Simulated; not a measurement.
# Co2VGa, LDA: a self-consistent calculation at fixed positions

Program: an electronic-structure code (development build), plane waves with its own PAW datasets. The cell is a known structure type with other elements put in, at an estimated volume, with no exact symmetry. It was generated, and needn't be a real material.

## Input

Lengths are in Å, energies in eV and positions fractional. Keys for the starting density, mixing and convergence are left out.

```yaml
crystal:
  lattice:
    - [0.019138, 2.922856, 2.910799]
    - [2.91212, -0.004516, 2.934453]
    - [2.901624, 2.936013, 0.005981]
  atoms:
    - { symbol: Co, position: [0.270265, 0.252447, 0.251547], spin: 2.2, spin_axis: [0.84956, -0.22296, -0.47805] }
    - { symbol: Co, position: [0.754452, 0.755998, 0.743433], spin: 2.2, spin_axis: [0.19996, -0.9798, -0.00378] }
    - { symbol: V, position: [0.501863, 0.490456, 0.505912] }
    - { symbol: Ga, position: [0.009611, 0.984116, 0.00348] }
kpoints:
  mp_grid: { grid: [5, 5, 5], shift: [0.0, 0.5, 0.0] }
magnetization:
  noncollinear: true
  spin_orbit: false
scf:
  occupations: { method: fermi_dirac, width: 0.0263 }
hamiltonian:
  pseudopotentials: { kind: paw }
  xc: lda
basis:
  ecutwfc: 420
```

## Result

The moments were held by a constraint that the input above leaves out: spin_locking {"lock_directions": true}.

- Free energy: -16693.9099 eV per cell, -4173.4775 eV per atom (its zero depends on the PAW datasets)
- Energy extrapolated to zero smearing: -16693.9052 eV per cell
- Valence electrons: 60
- k-points at the start of the run: 63
- Spin: spinor wavefunctions
- Total spin moment of the cell: about (1.0, -1.2, -0.5) μB

Electrons near each atom are the smooth valence density's integral over a sphere (radii in Å: Co 1.39, V 1.40, Ga 1.40). The spheres may overlap, only waves up to 11 Å⁻¹ are summed, and the values aren't ionic charges. The spin moments are the program's own, under a smooth weight round each atom that overlaps its neighbours', so an atom can show some of a neighbour's spin and they needn't add up to the total.

| Atom | Electrons | Spin moment (x, y, z), μB |
|---|---|---|
| Co 1 | 16.96 | 0.67, -0.18, -0.38 |
| Co 2 | 16.96 | 0.16, -0.76, -0.01 |
| V 3 | 12.44 | 0.17, -0.17, -0.08 |
| Ga 4 | 12.54 | 0.01, -0.01, 0.00 |

Long-wave Fourier components of the smooth valence density, as the integral over the cell of the density times exp(-iG·r), in electrons:

| h k l | d, Å | Re | Im |
|---|---|---|---|
| 0 1 0 | 3.382 | 0.93 | 0.41 |
| 1 1 1 | 3.375 | 2.37 | -0.09 |
| 0 0 1 | 3.366 | -0.02 | 0.12 |
| 1 0 0 | 3.346 | -0.68 | -0.38 |
| 1 0 1 | 2.932 | -7.71 | 0.40 |
| 1 1 0 | 2.920 | -7.64 | 3.37 |
| 0 1 1 | 2.897 | -7.79 | 1.16 |
| 0 1 -1 | 2.075 | 32.6 | 0.60 |
| 1 2 1 | 2.067 | 32.3 | -1.01 |
| 1 1 2 | 2.064 | 32.4 | -1.60 |
| 2 1 1 | 2.062 | 32.1 | -3.53 |
| 1 -1 0 | 2.058 | 32.3 | -2.54 |
| 1 0 -1 | 2.046 | 32.2 | -1.94 |
| 1 -1 1 | 1.768 | -0.11 | -0.56 |
